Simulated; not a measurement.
# Cd2Br4, r2SCAN: a self-consistent calculation at fixed positions

Program: an electronic-structure code (development build), plane waves with its own PAW datasets. The cell is a known structure type with other elements put in, at an estimated volume, with no exact symmetry. It was generated, and needn't be a real material.

## Input

Lengths are in Å, energies in eV and positions fractional. Keys for the starting density, mixing and convergence are left out.

```yaml
crystal:
  lattice:
    - [5.90810056, 3.34077746, 0.09081668]
    - [-2.02703558, 3.44066246, -0.01700144]
    - [2.05430224, 1.13170281, 6.48149254]
  atoms:
    - { symbol: Cd, position: [0.995407, 0.011538, 0.99023] }
    - { symbol: Cd, position: [0.529881, 0.495276, 0.997518] }
    - { symbol: Br, position: [0.255626, 0.518246, 0.73347] }
    - { symbol: Br, position: [0.732359, 0.015194, 0.761677] }
    - { symbol: Br, position: [0.24035, 0.00471, 0.268846] }
    - { symbol: Br, position: [0.743199, 0.508384, 0.265059] }
kpoints:
  mp_grid: { grid: [3, 5, 3], shift: [0.0, 0.0, 0.5] }
magnetization:
  spin_polarized: false
scf:
  occupations: { method: gaussian, width: 0.0684 }
  lower_state_search: "off"
hamiltonian:
  pseudopotentials: { kind: paw }
  xc: r2scan
basis:
  ecutwfc: 500
```

## Result

- Free energy: -27713.7833 eV per cell, -4618.9639 eV per atom (its zero depends on the PAW datasets)
- Energy extrapolated to zero smearing: -27713.7833 eV per cell
- Valence electrons: 68
- k-points at the start of the run: 23
- Spin: not polarised

Electrons near each atom are the smooth valence density's integral over a sphere (radii in Å: Cd 1.40, Br 1.40). The spheres may overlap, only waves up to 11 Å⁻¹ are summed, and the values aren't ionic charges.

| Atom | Electrons |
|---|---|
| Cd 1 | 18.49 |
| Cd 2 | 18.57 |
| Br 3 | 6.06 |
| Br 4 | 6.15 |
| Br 5 | 6.05 |
| Br 6 | 6.08 |

Long-wave Fourier components of the smooth valence density, as its integral over the cell times exp(-iG·r), in electrons:

| h k l | d, Å | Re | Im |
|---|---|---|---|
| 0 0 1 | 6.449 | 34.4 | 1.32 |
| 1 0 0 | 6.351 | -0.42 | 3.71 |
| 1 0 1 | 5.624 | 0.18 | 4.78 |
| 0 1 0 | 3.993 | -0.02 | -1.42 |
| 1 0 -1 | 3.891 | 0.21 | 4.14 |
| 0 1 -1 | 3.407 | 0.39 | -2.20 |
| 1 -1 0 | 3.401 | 28.1 | -1.72 |
| 1 0 2 | 3.400 | -0.61 | 4.41 |
| 0 1 1 | 3.383 | 0.55 | -0.88 |
| 1 1 0 | 3.359 | 29.0 | -2.92 |
| 2 0 1 | 3.356 | 28.3 | -3.30 |
| 1 -1 1 | 3.286 | 14.6 | -1.52 |
| 1 1 1 | 3.226 | 15.0 | -0.78 |
| 0 0 2 | 3.225 | 15.2 | 3.36 |

This state isn't known to be the ground state.
